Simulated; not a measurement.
# Ni2S2, r2SCAN: a self-consistent calculation at fixed positions

Program: an electronic-structure code (development build), plane waves with its own PAW datasets. The cell is a known structure type with other elements put in, at an estimated volume. It was generated, and needn't be a real material.

## Input

Lengths are in Å, energies in eV and positions fractional. Keys for the starting density, mixing and convergence are left out.

```yaml
crystal:
  lattice:
    - [2.45410701, 2.45410701, 0.0]
    - [-2.45410701, 2.45410701, 0.0]
    - [0.0, 0.0, 4.90821401]
  atoms:
    - { symbol: Ni, position: [0.0, 0.0, 0.0], spin: 2.0 }
    - { symbol: Ni, position: [0.5, 0.5, 0.5], spin: 2.0 }
    - { symbol: S, position: [0.0, 0.0, 0.5] }
    - { symbol: S, position: [0.5, 0.5, 0.0] }
kpoints:
  mp_grid: { grid: [5, 5, 4], shift: [0.0, 0.0, 0.5] }
magnetization:
  spin_polarized: true
scf:
  occupations: { method: gaussian, width: 0.0142 }
hamiltonian:
  pseudopotentials: { kind: paw }
  xc: r2scan
basis:
  ecutwfc: 500
```

## Result

- Free energy: -13503.3932 eV per cell, -3375.8483 eV per atom (its zero depends on the PAW datasets)
- Energy extrapolated to zero smearing: -13503.3930 eV per cell
- Valence electrons: 48
- k-points at the start of the run: 12
- Spin: collinear
- Total spin moment of the cell: about 3.2 μB

Electrons near each atom are the smooth valence density's integral over a sphere (radii in Å: Ni 1.38, S 1.32). The spheres may overlap, only waves up to 11 Å⁻¹ are summed, and the values aren't ionic charges. The spin moments are the program's own, from other spheres that don't overlap.

| Atom | Electrons | Spin moment, μB |
|---|---|---|
| Ni 1 | 17.32 | 1.32 |
| Ni 2 | 17.32 | 1.32 |
| S 3 | 5.51 | 0.20 |
| S 4 | 5.51 | 0.20 |

Long-wave Fourier components of the smooth valence density, as the integral over the cell of the density times exp(-iG·r), in electrons:

| h k l | d, Å | Re | Im |
|---|---|---|---|
| 0 1 1 | 2.834 | 21.6 | 0.00 |
| 0 1 -1 | 2.834 | 21.6 | 0.00 |
| 1 0 1 | 2.834 | 21.6 | 0.00 |
| 1 0 -1 | 2.834 | 21.6 | 0.00 |
| 1 1 0 | 2.454 | 27.6 | 0.00 |
| 1 -1 0 | 2.454 | 27.6 | 0.00 |
| 0 0 2 | 2.454 | 27.6 | 0.00 |
| 0 2 0 | 1.735 | 19.1 | 0.00 |
| 2 0 0 | 1.735 | 19.1 | 0.00 |
| 1 1 2 | 1.735 | 19.1 | 0.00 |
| 1 1 -2 | 1.735 | 19.1 | 0.00 |
| 1 -1 2 | 1.735 | 19.1 | 0.00 |
| 1 -1 -2 | 1.735 | 19.1 | 0.00 |
| 1 2 1 | 1.480 | 15.6 | 0.00 |

This state isn't known to be the ground state.
